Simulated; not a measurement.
# B2Ag2, r2SCAN with spin-orbit coupling: a self-consistent calculation at fixed positions

Program: an electronic-structure code (development build), plane waves with its own PAW datasets. The cell is a known structure type with other elements put in, at an estimated volume. It was generated, and needn't be a real material.

## Input

Lengths are in Å, energies in eV and positions fractional. Keys for the starting density, mixing and convergence are left out.

```yaml
crystal:
  lattice:
    - [1.580791, 2.738009, 0.0]
    - [-1.580791, 2.738009, 0.0]
    - [0.0, 0.0, 5.234811]
  atoms:
    - { symbol: B, position: [0.66667, 0.66666, 0.0] }
    - { symbol: B, position: [0.33334, 0.33333, 0.5] }
    - { symbol: Ag, position: [0.66667, 0.66666, 0.375] }
    - { symbol: Ag, position: [0.33334, 0.33333, 0.875] }
kpoints:
  mp_grid: { grid: [7, 7, 4], shift: [0.0, 0.0, 0.5] }
magnetization:
  noncollinear: true
  spin_orbit: true
scf:
  occupations: { method: fermi_dirac, width: 0.0737 }
hamiltonian:
  pseudopotentials: { kind: paw_fr }
  xc: r2scan
basis:
  ecutwfc: 500
```

## Result

- Free energy: -15496.8738 eV per cell, -3874.2184 eV per atom (its zero depends on the PAW datasets)
- Energy extrapolated to zero smearing: -15496.8551 eV per cell
- Valence electrons: 44
- k-points at the start of the run: 16
- Spin: spinor wavefunctions, with every site's spin moment under 0.01 μB

Electrons near each atom are the smooth valence density's integral over a sphere (radii in Å: B 1.15, Ag 1.40). The spheres may overlap, only waves up to 11 Å⁻¹ are summed, and the values aren't ionic charges.

| Atom | Electrons |
|---|---|
| B 1 | 3.58 |
| B 2 | 3.58 |
| Ag 3 | 19.05 |
| Ag 4 | 19.05 |

Long-wave Fourier components of the smooth valence density, as its integral over the cell times exp(-iG·r), in electrons:

| h k l | d, Å | Re | Im |
|---|---|---|---|
| 0 1 0 | 2.738 | -12.8 | 0.00 |
| 1 1 0 | 2.738 | -12.8 | 0.00 |
| 1 0 0 | 2.738 | -12.8 | 0.00 |
| 0 0 2 | 2.617 | 2.23 | 22.4 |
| 0 1 1 | 2.426 | 12.8 | -11.2 |
| 0 1 -1 | 2.426 | -12.8 | -11.2 |
| 1 1 1 | 2.426 | -12.8 | 11.2 |
| 1 1 -1 | 2.426 | 12.8 | 11.2 |
| 1 0 1 | 2.426 | 12.8 | -11.2 |
| 1 0 -1 | 2.426 | -12.8 | -11.2 |
| 0 1 2 | 1.892 | -0.37 | -7.65 |
| 0 1 -2 | 1.892 | -0.37 | 7.65 |
| 1 1 2 | 1.892 | -0.37 | -7.65 |
| 1 1 -2 | 1.892 | -0.37 | 7.65 |

This state isn't known to be the ground state.
